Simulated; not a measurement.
# Ru2Te4, LDA: a self-consistent calculation at fixed positions

Program: an electronic-structure code (development build), plane waves with its own PAW datasets. The cell is a known structure type with other elements put in, then strained and with its atoms displaced. It was generated, and needn't be a real material.

## Input

Lengths are in Å, energies in eV and positions fractional. Keys for the starting density, mixing and convergence are left out.

```yaml
crystal:
  lattice:
    - [3.982774, 0.014838, 0.062624]
    - [0.020262, 5.47796, -0.017644]
    - [0.101599, -0.020963, 6.282857]
  atoms:
    - { symbol: Ru, position: [0.954591, 0.040382, 0.999479] }
    - { symbol: Ru, position: [0.527159, 0.465537, 0.512873] }
    - { symbol: Te, position: [0.96895, 0.207425, 0.346523] }
    - { symbol: Te, position: [0.583717, 0.258029, 0.847676] }
    - { symbol: Te, position: [0.057995, 0.823071, 0.646897] }
    - { symbol: Te, position: [0.465398, 0.70563, 0.128622] }
kpoints:
  mp_grid: { grid: [5, 4, 3], shift: [0.5, 0.0, 0.0] }
magnetization:
  spin_polarized: false
scf:
  occupations: { method: fermi_dirac }
  lower_state_search: "off"
hamiltonian:
  pseudopotentials: { kind: paw }
  xc: lda
basis:
  ecutwfc: 420
```

## Result

- Free energy: -38824.0485 eV per cell, -6470.6747 eV per atom (its zero depends on the PAW datasets)
- Energy extrapolated to zero smearing: -38824.0145 eV per cell
- Valence electrons: 96
- k-points at the start of the run: 31
- Spin: not polarised

Electrons near each atom are the smooth valence density's integral over a sphere (radii in Å: Ru 1.40, Te 1.40). The spheres may overlap, only waves up to 11 Å⁻¹ are summed, and the values aren't ionic charges.

| Atom | Electrons |
|---|---|
| Ru 1 | 15.88 |
| Ru 2 | 15.32 |
| Te 3 | 14.37 |
| Te 4 | 14.65 |
| Te 5 | 14.18 |
| Te 6 | 14.11 |

Long-wave Fourier components of the smooth valence density, as its integral over the cell times exp(-iG·r), in electrons:

| h k l | d, Å | Re | Im |
|---|---|---|---|
| 0 0 1 | 6.280 | 1.34 | 2.15 |
| 0 1 0 | 5.478 | 4.91 | -7.72 |
| 0 1 -1 | 4.142 | 15.9 | -1.82 |
| 0 1 1 | 4.114 | 16.4 | 3.21 |
| 1 0 0 | 3.981 | 0.53 | 6.84 |
| 1 0 1 | 3.412 | -4.28 | 2.34 |
| 1 0 -1 | 3.315 | -1.42 | 5.06 |
| 1 1 0 | 3.232 | 42.5 | -1.73 |
| 1 -1 0 | 3.209 | 16.1 | 2.54 |
| 0 0 2 | 3.140 | 10.4 | -2.42 |
| 1 1 1 | 2.900 | -24.0 | 3.35 |
| 1 -1 1 | 2.893 | 24.5 | 7.55 |
| 1 1 -1 | 2.849 | 22.8 | -3.98 |
| 1 -1 -1 | 2.824 | -30.7 | 13.0 |

This state isn't known to be the ground state.
